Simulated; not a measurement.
# PrHg, a composed functional: a self-consistent calculation at fixed positions

Program: an electronic-structure code (development build), plane waves with its own PAW datasets. The cell is a known structure type with other elements put in, at an estimated volume. It was generated, and needn't be a real material.

## Input

Lengths are in Å, energies in eV and positions fractional. Keys for the starting density, mixing and convergence are left out.

```yaml
crystal:
  lattice:
    - [3.736018, 0.0, 0.0]
    - [0.0, 3.736018, 0.0]
    - [0.0, 0.0, 3.736018]
  atoms:
    - { symbol: Pr, position: [0.0, 0.0, 0.0] }
    - { symbol: Hg, position: [0.5, 0.5, 0.5] }
kpoints:
  mp_grid: { grid: [5, 5, 5], shift: [0.0, 0.0, 0.0] }
magnetization:
  spin_polarized: false
scf:
  occupations: { method: fermi_dirac, width: 0.0544 }
hamiltonian:
  pseudopotentials: { kind: paw }
  xc: { exchange: r2scan, correlation: pbesol }
basis:
  ecutwfc: 500
```

## Result

- Free energy: -20800.2951 eV per cell, -10400.1476 eV per atom (its zero depends on the PAW datasets)
- Energy extrapolated to zero smearing: -20800.2474 eV per cell
- Valence electrons: 33
- k-points at the start of the run: 63 (the crystal's symmetry wasn't imposed)
- Spin: not polarised

Electrons near each atom are the smooth valence density's integral over a sphere (radii in Å: Pr 1.40, Hg 1.40). The spheres may overlap, only waves up to 11 Å⁻¹ are summed, and the values aren't ionic charges.

| Atom | Electrons |
|---|---|
| Pr 1 | 10.44 |
| Hg 2 | 18.76 |

Long-wave Fourier components of the smooth valence density, as its integral over the cell times exp(-iG·r), in electrons:

| h k l | d, Å | Re | Im |
|---|---|---|---|
| 0 0 1 | 3.736 | -7.41 | 0.00 |
| 0 1 0 | 3.736 | -7.41 | 0.00 |
| 1 0 0 | 3.736 | -7.41 | 0.00 |
| 0 1 1 | 2.642 | 15.7 | 0.00 |
| 0 1 -1 | 2.642 | 15.7 | 0.00 |
| 1 0 1 | 2.642 | 15.7 | 0.00 |
| 1 0 -1 | 2.642 | 15.7 | 0.00 |
| 1 1 0 | 2.642 | 15.7 | 0.00 |
| 1 -1 0 | 2.642 | 15.7 | 0.00 |
| 1 1 1 | 2.157 | -5.48 | 0.00 |
| 1 1 -1 | 2.157 | -5.51 | 0.00 |
| 1 -1 1 | 2.157 | -5.51 | 0.00 |
| 1 -1 -1 | 2.157 | -5.51 | 0.00 |
| 0 0 2 | 1.868 | 8.80 | 0.00 |

This state isn't known to be the ground state.
